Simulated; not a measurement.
# PbTiO3, r2SCAN +U: a self-consistent calculation at fixed positions

Program: an electronic-structure code (development build), plane waves with its own PAW datasets. The cell is strained, with displaced atoms. It was generated, and needn't be a real material.

## Input

Lengths are in Å, energies in eV and positions fractional. Keys for the starting density, mixing and convergence are left out.

```yaml
crystal:
  lattice:
    - [3.930345, -0.033962, -0.017704]
    - [-0.033962, 3.91899, -0.069274]
    - [-0.017704, -0.069274, 3.832222]
  atoms:
    - { symbol: Pb, position: [0.964751, 0.984678, 0.007933] }
    - { symbol: Ti, position: [0.517531, 0.521132, 0.483744] }
    - { symbol: O, position: [0.020179, 0.494968, 0.497874] }
    - { symbol: O, position: [0.514403, 0.974321, 0.48599] }
    - { symbol: O, position: [0.504942, 0.516398, 0.013313] }
kpoints:
  mp_grid: { grid: [5, 5, 5], shift: [0.0, 0.0, 0.0] }
magnetization:
  spin_polarized: false
scf:
  occupations: { method: gaussian, width: 0.0229 }
hamiltonian:
  pseudopotentials: { kind: paw }
  xc: r2scan
  hubbard:
    projectors: all-electron-ortho-atomic
    sites: [{ species: Ti, l: d, u_eff: 4.32 }]
basis:
  ecutwfc: 500
```

## Result

- Free energy: -16131.7346 eV per cell, -3226.3469 eV per atom (its zero depends on the PAW datasets)
- Energy extrapolated to zero smearing: -16131.7346 eV per cell
- Valence electrons: 44
- k-points at the start of the run: 63
- Spin: not polarised

Electrons near each atom are the smooth valence density's integral over a sphere (radii in Å: Pb 1.40, Ti 1.40, O 0.95). The spheres may overlap, only waves up to 11 Å⁻¹ are summed, and the values aren't ionic charges.

| Atom | Electrons |
|---|---|
| Pb 1 | 11.83 |
| Ti 2 | 12.29 |
| O 3 | 5.77 |
| O 4 | 5.82 |
| O 5 | 5.83 |

Eigenvalues of the Hubbard occupation matrices (for one spin):

- Ti 2 3d: 0.15 0.16 0.16 0.28 0.30

Long-wave Fourier components of the smooth valence density, as the integral over the cell of the density times exp(-iG·r), in electrons:

| h k l | d, Å | Re | Im |
|---|---|---|---|
| 1 0 0 | 3.930 | -4.46 | 2.92 |
| 0 1 0 | 3.917 | -4.32 | 3.22 |
| 0 0 1 | 3.830 | -4.25 | -2.26 |
| 1 -1 0 | 2.799 | 9.42 | 3.12 |
| 0 1 -1 | 2.789 | 8.99 | -0.78 |
| 1 0 -1 | 2.756 | 8.70 | 0.00 |
| 1 1 0 | 2.750 | 8.57 | 0.00 |
| 1 0 1 | 2.730 | 8.99 | 2.06 |
| 0 1 1 | 2.691 | 9.08 | 0.03 |
| 1 -1 1 | 2.280 | 10.6 | -1.49 |
| 1 1 -1 | 2.268 | 10.6 | 3.16 |
| 1 -1 -1 | 2.240 | 10.1 | 0.08 |
| 1 1 1 | 2.201 | 9.89 | 1.59 |
| 2 0 0 | 1.965 | 17.2 | -0.73 |

This state isn't known to be the ground state.
